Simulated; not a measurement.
# Cu2O2, PBE +U: a self-consistent calculation at fixed positions

Program: an electronic-structure code (development build), plane waves with its own PAW datasets. The cell is a known structure type with other elements put in, at an estimated volume. It was generated, and needn't be a real material.

## Input

Lengths are in Å, energies in eV and positions fractional. Keys for the starting density, mixing and convergence are left out.

```yaml
crystal:
  lattice:
    - [2.08962671, 2.08962671, 0.0]
    - [-2.08962671, 2.08962671, 0.0]
    - [0.0, 0.0, 4.17925342]
  atoms:
    - { symbol: Cu, position: [0.0, 0.0, 0.0], spin: 1.0 }
    - { symbol: Cu, position: [0.5, 0.5, 0.5], spin: 1.0 }
    - { symbol: O, position: [0.0, 0.0, 0.5] }
    - { symbol: O, position: [0.5, 0.5, 0.0] }
kpoints:
  mp_grid: { grid: [6, 6, 4], shift: [0.0, 0.0, 0.0] }
magnetization:
  spin_polarized: true
scf:
  occupations: { method: fermi_dirac }
hamiltonian:
  pseudopotentials: { kind: paw }
  xc: pbe
  hubbard:
    projectors: all-electron-ortho-atomic
    sites: [{ species: Cu, l: d, u_eff: 2.42 }]
basis:
  ecutwfc: 420
```

## Result

- Free energy: -14380.6815 eV per cell, -3595.1704 eV per atom (its zero depends on the PAW datasets)
- Energy extrapolated to zero smearing: -14380.6379 eV per cell
- Valence electrons: 50
- k-points at the start of the run: 30
- Spin: collinear
- Total spin moment of the cell: about 1.0 μB

Electrons near each atom are the smooth valence density's integral over a sphere (radii in Å: Cu 1.40, O 0.95). The spheres may overlap, only waves up to 11 Å⁻¹ are summed, and the values aren't ionic charges. The spin moments are the program's own, from other spheres that don't overlap.

| Atom | Electrons | Spin moment, μB |
|---|---|---|
| Cu 1 | 18.85 | 0.31 |
| Cu 2 | 18.85 | 0.31 |
| O 3 | 5.63 | 0.19 |
| O 4 | 5.63 | 0.19 |

Long-wave Fourier components of the smooth valence density, as its integral over the cell times exp(-iG·r), in electrons:

| h k l | d, Å | Re | Im |
|---|---|---|---|
| 0 1 1 | 2.413 | 18.5 | 0.00 |
| 0 1 -1 | 2.413 | 18.5 | 0.00 |
| 1 0 1 | 2.413 | 18.5 | 0.00 |
| 1 0 -1 | 2.413 | 18.5 | 0.00 |
| 0 0 2 | 2.090 | 29.9 | 0.00 |
| 1 1 0 | 2.090 | 29.9 | 0.00 |
| 1 -1 0 | 2.090 | 29.9 | 0.00 |
| 0 2 0 | 1.478 | 20.4 | 0.00 |
| 1 1 2 | 1.478 | 20.4 | 0.00 |
| 1 1 -2 | 1.478 | 20.4 | 0.00 |
| 1 -1 2 | 1.478 | 20.4 | 0.00 |
| 1 -1 -2 | 1.478 | 20.4 | 0.00 |
| 2 0 0 | 1.478 | 20.4 | 0.00 |
| 0 1 3 | 1.260 | 11.3 | 0.00 |

This state isn't known to be the ground state.
